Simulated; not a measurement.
# Pb2Tl4Zr2S8, PBE: a self-consistent calculation at fixed positions

Program: an electronic-structure code (development build), plane waves with its own PAW datasets. The cell is strained, with displaced atoms. It was generated, and needn't be a real material.

## Input

Lengths are in Å, energies in eV and positions fractional. Keys for the starting density, mixing and convergence are left out.

```yaml
crystal:
  lattice:
    - [-0.027719, 8.203603, 0.062536]
    - [7.767896, -4.127879, -0.097997]
    - [2.271046, -0.056025, -6.488413]
  atoms:
    - { symbol: Pb, position: [0.616825, 0.005726, 0.751792] }
    - { symbol: Pb, position: [0.389574, 0.012147, 0.228716] }
    - { symbol: Tl, position: [0.636933, 0.48791, 0.759954] }
    - { symbol: Tl, position: [0.121243, 0.494236, 0.737873] }
    - { symbol: Tl, position: [0.38133, 0.505279, 0.244223] }
    - { symbol: Tl, position: [0.88338, 0.498207, 0.278772] }
    - { symbol: Zr, position: [0.109667, 0.001199, 0.748919] }
    - { symbol: Zr, position: [0.891993, 0.994844, 0.266442] }
    - { symbol: S, position: [0.188239, 0.175989, 0.023378] }
    - { symbol: S, position: [0.014472, 0.820055, 0.505318] }
    - { symbol: S, position: [0.777978, 0.807296, 0.993942] }
    - { symbol: S, position: [0.979769, 0.178665, 0.506457] }
    - { symbol: S, position: [0.467653, 0.216404, 0.535476] }
    - { symbol: S, position: [0.241393, 0.790639, 0.958562] }
    - { symbol: S, position: [0.572784, 0.788714, 0.451975] }
    - { symbol: S, position: [0.773823, 0.209263, 0.033445] }
kpoints:
  mp_grid: { grid: [3, 3, 3], shift: [0.0, 0.5, 0.5] }
magnetization:
  spin_polarized: false
scf:
  occupations: { method: fermi_dirac }
  lower_state_search: "off"
hamiltonian:
  pseudopotentials: { kind: paw }
  xc: pbe
basis:
  ecutwfc: 420
```

## Result

- Free energy: -85187.2123 eV per cell, -5324.2008 eV per atom (its zero depends on the PAW datasets)
- Energy extrapolated to zero smearing: -85187.2118 eV per cell
- Valence electrons: 152
- k-points at the start of the run: 14
- Spin: not polarised

Electrons near each atom are the smooth valence density's integral over a sphere (radii in Å: Pb 1.40, Tl 1.40, Zr 1.40, S 1.32). The spheres may overlap, only waves up to 11 Å⁻¹ are summed, and the values aren't ionic charges.

| Atom | Electrons |
|---|---|
| Pb 1 | 11.91 |
| Pb 2 | 11.86 |
| Tl 3 | 11.16 |
| Tl 4 | 11.15 |
| Tl 5 | 11.16 |
| Tl 6 | 11.15 |
| Zr 7 | 9.90 |
| Zr 8 | 10.11 |
| S 9 | 5.41 |
| S 10 | 5.44 |
| S 11 | 5.31 |
| S 12 | 5.42 |
| S 13 | 5.28 |
| S 14 | 5.28 |
| S 15 | 5.32 |
| S 16 | 5.29 |

Long-wave Fourier components of the smooth valence density, as its integral over the cell times exp(-iG·r), in electrons:

| h k l | d, Å | Re | Im |
|---|---|---|---|
| 0 1 0 | 7.297 | 13.3 | -1.89 |
| 1 -1 0 | 7.155 | 1.54 | -0.46 |
| 1 0 0 | 7.147 | 2.87 | 2.72 |
| 0 0 1 | 6.468 | -1.09 | -0.05 |
| 0 1 1 | 5.940 | 3.07 | 0.10 |
| 1 -1 -1 | 5.293 | -3.76 | 2.55 |
| 1 0 1 | 5.207 | -3.48 | -1.53 |
| 1 0 -1 | 4.468 | -0.08 | -3.57 |
| 1 -1 1 | 4.420 | -1.61 | -2.32 |
| 0 1 -1 | 4.188 | 1.21 | 0.22 |
| 1 -2 0 | 4.186 | 2.26 | -1.95 |
| 1 1 0 | 4.182 | -1.16 | 0.03 |
| 1 -2 -1 | 4.121 | -0.11 | 0.90 |
| 2 -1 0 | 4.101 | 2.46 | 1.20 |

This state isn't known to be the ground state.
